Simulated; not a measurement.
# Nb6F12P, r2SCAN: a self-consistent calculation at fixed positions

Program: an electronic-structure code (development build), plane waves with its own PAW datasets. The cell is a crystal's, with a point defect. It was generated, and needn't be a real material.

## Input

Lengths are in Å, energies in eV and positions fractional. Keys for the starting density, mixing and convergence are left out.

```yaml
crystal:
  lattice:
    - [2.626386, 4.611826, -0.052373]
    - [-2.779548, 4.700254, -0.064233]
    - [0.018757, -0.106472, 8.479672]
  atoms:
    - { symbol: Nb, position: [0.004261, 0.99997, 0.000658] }
    - { symbol: Nb, position: [0.997202, 0.000627, 0.498404] }
    - { symbol: F, position: [0.153629, 0.68962, 0.100816] }
    - { symbol: F, position: [0.159529, 0.687558, 0.604652] }
    - { symbol: F, position: [0.155964, 0.156449, 0.103835] }
    - { symbol: F, position: [0.15911, 0.153316, 0.600461] }
    - { symbol: F, position: [0.691002, 0.152479, 0.100255] }
    - { symbol: F, position: [0.686961, 0.156878, 0.599858] }
    - { symbol: F, position: [0.841417, 0.318764, 0.3966] }
    - { symbol: F, position: [0.84759, 0.310335, 0.901342] }
    - { symbol: F, position: [0.312342, 0.844373, 0.402033] }
    - { symbol: F, position: [0.31201, 0.839269, 0.896321] }
    - { symbol: F, position: [0.844996, 0.839845, 0.399216] }
    - { symbol: F, position: [0.838165, 0.843019, 0.898422] }
    - { symbol: Nb, position: [0.33255, 0.337137, 0.333458] }
    - { symbol: Nb, position: [0.330693, 0.335069, 0.835728] }
    - { symbol: Nb, position: [0.67183, 0.670408, 0.16643] }
    - { symbol: Nb, position: [0.666725, 0.662406, 0.663514] }
    - { symbol: P, position: [0.213832, 0.999537, 0.730945] }
kpoints:
  mp_grid: { grid: [4, 4, 2], shift: [0.0, 0.0, 0.5] }
magnetization:
  spin_polarized: false
scf:
  occupations: { method: fermi_dirac }
  lower_state_search: "off"
hamiltonian:
  pseudopotentials: { kind: paw }
  xc: r2scan
basis:
  ecutwfc: 500
```

## Result

- Free energy: -37817.2660 eV per cell, -1990.3824 eV per atom (its zero depends on the PAW datasets)
- Energy extrapolated to zero smearing: -37817.0100 eV per cell
- Valence electrons: 167
- k-points at the start of the run: 16
- Spin: not polarised

Electrons near each atom are the smooth valence density's integral over a sphere (radii in Å: Nb 1.40, F 0.96, P 1.39). The spheres may overlap, only waves up to 11 Å⁻¹ are summed, and the values aren't ionic charges.

| Atom | Electrons |
|---|---|
| Nb 1 | 16.49 |
| Nb 2 | 16.54 |
| F 3 | 6.96 |
| F 4 | 6.97 |
| F 5 | 7.02 |
| F 6 | 7.43 |
| F 7 | 7.00 |
| F 8 | 7.00 |
| F 9 | 6.93 |
| F 10 | 6.99 |
| F 11 | 7.00 |
| F 12 | 7.20 |
| F 13 | 7.01 |
| F 14 | 6.97 |
| Nb 15 | 11.13 |
| Nb 16 | 11.38 |
| Nb 17 | 11.13 |
| Nb 18 | 11.47 |
| P 19 | 9.89 |

Long-wave Fourier components of the smooth valence density, as its integral over the cell times exp(-iG·r), in electrons:

| h k l | d, Å | Re | Im |
|---|---|---|---|
| 0 0 1 | 8.478 | -0.60 | 4.13 |
| 0 1 0 | 4.741 | 21.0 | 0.56 |
| 1 1 0 | 4.653 | 18.4 | -3.28 |
| 1 0 0 | 4.608 | 19.1 | -3.13 |
| 0 0 2 | 4.239 | 18.2 | -0.77 |
| 0 1 -1 | 4.166 | 0.11 | -3.33 |
| 1 1 -1 | 4.123 | -3.65 | -0.64 |
| 0 1 1 | 4.110 | -0.24 | 2.49 |
| 1 0 -1 | 4.064 | -2.80 | 0.08 |
| 1 1 1 | 4.037 | 2.50 | 1.85 |
| 1 0 1 | 4.033 | 4.02 | 0.24 |
| 0 1 -2 | 3.185 | 18.0 | 1.08 |
| 1 1 -2 | 3.173 | 32.7 | 2.26 |
| 0 1 2 | 3.135 | 30.6 | -1.20 |

This state isn't known to be the ground state.
